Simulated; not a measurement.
# Ge4Rh4Lu4, a composed functional: a self-consistent calculation at fixed positions

Program: an electronic-structure code (development build), plane waves with its own PAW datasets. The cell matches entry 1521569 of the Crystallography Open Database, at 1.040 times its volume per atom.

## Input

Lengths are in Å, energies in eV and positions fractional. Keys for the starting density, mixing and convergence are left out.

```yaml
crystal:
  lattice:
    - [6.82396, 0.0, 0.0]
    - [0.0, 4.271053, 0.0]
    - [0.0, 0.0, 7.590845]
  atoms:
    - { symbol: Ge, position: [0.788, 0.25, 0.607] }
    - { symbol: Ge, position: [0.712, 0.75, 0.107] }
    - { symbol: Ge, position: [0.288, 0.25, 0.893] }
    - { symbol: Ge, position: [0.212, 0.75, 0.393] }
    - { symbol: Rh, position: [0.155, 0.25, 0.561] }
    - { symbol: Rh, position: [0.345, 0.75, 0.061] }
    - { symbol: Rh, position: [0.655, 0.25, 0.939] }
    - { symbol: Rh, position: [0.845, 0.75, 0.439] }
    - { symbol: Lu, position: [0.506, 0.25, 0.301] }
    - { symbol: Lu, position: [0.994, 0.75, 0.801] }
    - { symbol: Lu, position: [0.006, 0.25, 0.199] }
    - { symbol: Lu, position: [0.494, 0.75, 0.699] }
kpoints:
  mp_grid: { grid: [3, 4, 3], shift: [0.0, 0.5, 0.5] }
magnetization:
  spin_polarized: false
scf:
  occupations: { method: fermi_dirac, width: 0.0244 }
  lower_state_search: "off"
hamiltonian:
  pseudopotentials: { kind: paw }
  xc: { exchange: r2scan, correlation: pbe }
basis:
  ecutwfc: 500
```

## Result

- Free energy: -101846.3329 eV per cell, -8487.1944 eV per atom (its zero depends on the PAW datasets)
- Energy extrapolated to zero smearing: -101846.3248 eV per cell
- Valence electrons: 224
- k-points at the start of the run: 8
- Spin: not polarised

Electrons near each atom are the smooth valence density's integral over a sphere (radii in Å: Ge 1.40, Rh 1.40, Lu 1.40). The spheres may overlap, only waves up to 11 Å⁻¹ are summed, and the values aren't ionic charges.

| Atom | Electrons |
|---|---|
| Ge 1 | 13.27 |
| Ge 2 | 13.27 |
| Ge 3 | 13.27 |
| Ge 4 | 13.27 |
| Rh 5 | 16.43 |
| Rh 6 | 16.43 |
| Rh 7 | 16.43 |
| Rh 8 | 16.43 |
| Lu 9 | 22.87 |
| Lu 10 | 22.87 |
| Lu 11 | 22.87 |
| Lu 12 | 22.87 |

Long-wave Fourier components of the smooth valence density, as its integral over the cell times exp(-iG·r), in electrons:

| h k l | d, Å | Re | Im |
|---|---|---|---|
| 1 0 1 | 5.075 | -12.0 | 0.00 |
| 1 0 -1 | 5.075 | -12.0 | 0.00 |
| 0 0 2 | 3.795 | -15.7 | 0.00 |
| 0 1 1 | 3.722 | -27.0 | 0.00 |
| 0 1 -1 | 3.722 | 27.0 | 0.00 |
| 2 0 0 | 3.412 | 18.9 | 0.00 |
| 1 0 2 | 3.317 | 10.5 | 0.00 |
| 1 0 -2 | 3.317 | -10.5 | 0.00 |
| 1 1 1 | 3.268 | 3.61 | 0.00 |
| 1 1 -1 | 3.268 | 3.61 | 0.00 |
| 1 -1 1 | 3.268 | -3.61 | 0.00 |
| 1 -1 -1 | 3.268 | -3.61 | 0.00 |
| 2 0 1 | 3.112 | -0.96 | 0.00 |
| 2 0 -1 | 3.112 | 0.96 | 0.00 |

This state isn't known to be the ground state.
